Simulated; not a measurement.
# P2Al2F10, a composed functional: a self-consistent calculation at fixed positions

Program: an electronic-structure code (development build), plane waves with its own PAW datasets. The cell is a known structure type with other elements put in, at an estimated volume. It was generated, and needn't be a real material.

## Input

Lengths are in Å, energies in eV and positions fractional. Keys for the starting density, mixing and convergence are left out.

```yaml
crystal:
  lattice:
    - [3.632105, 0.0, 0.0]
    - [1.816052, -4.993549, 0.0]
    - [0.0, 0.0, -9.665816]
  atoms:
    - { symbol: P, position: [0.5, 0.0, 0.0] }
    - { symbol: P, position: [0.5, 0.0, 0.5] }
    - { symbol: Al, position: [0.2059, 0.5882, 0.75] }
    - { symbol: Al, position: [0.7941, 0.4118, 0.25] }
    - { symbol: F, position: [0.3296, 0.3408, 0.8824] }
    - { symbol: F, position: [0.6704, 0.6592, 0.3824] }
    - { symbol: F, position: [0.6704, 0.6592, 0.1176] }
    - { symbol: F, position: [0.3296, 0.3408, 0.6176] }
    - { symbol: F, position: [0.0731, 0.8538, 0.8844] }
    - { symbol: F, position: [0.9269, 0.1462, 0.3844] }
    - { symbol: F, position: [0.9269, 0.1462, 0.1156] }
    - { symbol: F, position: [0.0731, 0.8538, 0.6156] }
    - { symbol: F, position: [0.6923, 0.6154, 0.75] }
    - { symbol: F, position: [0.3077, 0.3846, 0.25] }
kpoints:
  mp_grid: { grid: [5, 4, 2], shift: [0.5, 0.5, 0.0] }
magnetization:
  spin_polarized: false
scf:
  occupations: { method: gaussian, width: 0.0647 }
  lower_state_search: "off"
hamiltonian:
  pseudopotentials: { kind: paw }
  xc:
    exchange: { pbe: { weight: 1.0, kappa: 0.826, mu: 0.1236 } }
    correlation: lyp
basis:
  ecutwfc: 420
```

## Result

- Free energy: -10529.4681 eV per cell, -752.1049 eV per atom (its zero depends on the PAW datasets)
- Energy extrapolated to zero smearing: -10529.4615 eV per cell
- Valence electrons: 86
- k-points at the start of the run: 20
- Spin: not polarised

Electrons near each atom are the smooth valence density's integral over a sphere (radii in Å: P 1.39, Al 1.40, F 0.96). The spheres may overlap, only waves up to 11 Å⁻¹ are summed, and the values aren't ionic charges.

| Atom | Electrons |
|---|---|
| P 1 | 3.94 |
| P 2 | 3.94 |
| Al 3 | 4.46 |
| Al 4 | 4.46 |
| F 5 | 6.74 |
| F 6 | 6.74 |
| F 7 | 6.74 |
| F 8 | 6.74 |
| F 9 | 6.70 |
| F 10 | 6.70 |
| F 11 | 6.70 |
| F 12 | 6.70 |
| F 13 | 6.80 |
| F 14 | 6.80 |

Long-wave Fourier components of the smooth valence density, as its integral over the cell times exp(-iG·r), in electrons:

| h k l | d, Å | Re | Im |
|---|---|---|---|
| 0 1 0 | 4.994 | -4.12 | 0.00 |
| 0 0 2 | 4.833 | -4.10 | 0.00 |
| 0 1 1 | 4.436 | -8.61 | 0.00 |
| 0 1 -1 | 4.436 | 8.61 | 0.00 |
| 0 1 2 | 3.473 | 14.2 | 0.00 |
| 0 1 -2 | 3.473 | 14.2 | 0.00 |
| 1 0 0 | 3.413 | 1.73 | 0.00 |
| 1 1 0 | 3.413 | 1.73 | 0.00 |
| 1 0 1 | 3.219 | 10.3 | 0.00 |
| 1 0 -1 | 3.219 | -10.3 | 0.00 |
| 1 1 1 | 3.219 | -10.3 | 0.00 |
| 1 1 -1 | 3.219 | 10.3 | 0.00 |
| 1 0 2 | 2.788 | 2.20 | 0.00 |
| 1 0 -2 | 2.788 | 2.20 | 0.00 |

This state isn't known to be the ground state.
